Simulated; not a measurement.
# BaS6, PBEsol: a self-consistent calculation at fixed positions

Program: an electronic-structure code (development build), plane waves with its own PAW datasets. The system is an isolated atom, molecule or cluster in a periodic box.

## Input

Lengths are in Å, energies in eV and positions fractional. Keys for the starting density, mixing and convergence are left out.

```yaml
crystal:
  lattice:
    - [16.496008, 0.0, 0.0]
    - [0.0, 16.496008, 0.0]
    - [0.0, 0.0, 16.496008]
  atoms:
    - { symbol: Ba, position: [0.5, 0.5, 0.5] }
    - { symbol: S, position: [0.680309699, 0.5, 0.5] }
    - { symbol: S, position: [0.5, 0.680309699, 0.5] }
    - { symbol: S, position: [0.319690301, 0.5, 0.5] }
    - { symbol: S, position: [0.5, 0.319690301, 0.5] }
    - { symbol: S, position: [0.5, 0.5, 0.680309699] }
    - { symbol: S, position: [0.5, 0.5, 0.319690301] }
kpoints:
  mp_grid: { grid: [1, 1, 1], shift: [0.0, 0.0, 0.0] }
magnetization:
  spin_polarized: false
scf:
  occupations: { method: fermi_dirac }
  lower_state_search: "off"
hamiltonian:
  pseudopotentials: { kind: paw }
  xc: pbesol
basis:
  ecutwfc: 420
```

## Result

- Free energy: -11158.2005 eV per cell, -1594.0286 eV per atom (its zero depends on the PAW datasets)
- Energy extrapolated to zero smearing: -11157.6081 eV per cell
- Valence electrons: 46
- k-points at the start of the run: 1
- Spin: not polarised

Electrons near each atom are the smooth valence density's integral over a sphere (radii in Å: Ba 1.40, S 1.32). The spheres may overlap, only waves up to 11 Å⁻¹ are summed, and the values aren't ionic charges.

| Atom | Electrons |
|---|---|
| Ba 1 | 7.42 |
| S 2 | 4.79 |
| S 3 | 4.79 |
| S 4 | 4.79 |
| S 5 | 4.79 |
| S 6 | 4.79 |
| S 7 | 4.79 |

Long-wave Fourier components of the smooth valence density, as its integral over the cell times exp(-iG·r), in electrons:

| h k l | d, Å | Re | Im |
|---|---|---|---|
| 0 0 1 | 16.496 | -37.8 | 0.00 |
| 0 1 0 | 16.496 | -37.8 | 0.00 |
| 1 0 0 | 16.496 | -37.8 | 0.00 |
| 0 1 1 | 11.664 | 30.0 | 0.00 |
| 0 1 -1 | 11.664 | 30.0 | 0.00 |
| 1 0 1 | 11.664 | 30.0 | 0.00 |
| 1 0 -1 | 11.664 | 30.0 | 0.00 |
| 1 1 0 | 11.664 | 30.0 | 0.00 |
| 1 -1 0 | 11.664 | 30.0 | 0.00 |
| 1 1 1 | 9.524 | -22.7 | 0.00 |
| 1 1 -1 | 9.524 | -22.7 | 0.00 |
| 1 -1 1 | 9.524 | -22.7 | 0.00 |
| 1 -1 -1 | 9.524 | -22.7 | 0.00 |
| 0 0 2 | 8.248 | 22.8 | 0.00 |

This state isn't known to be the ground state.
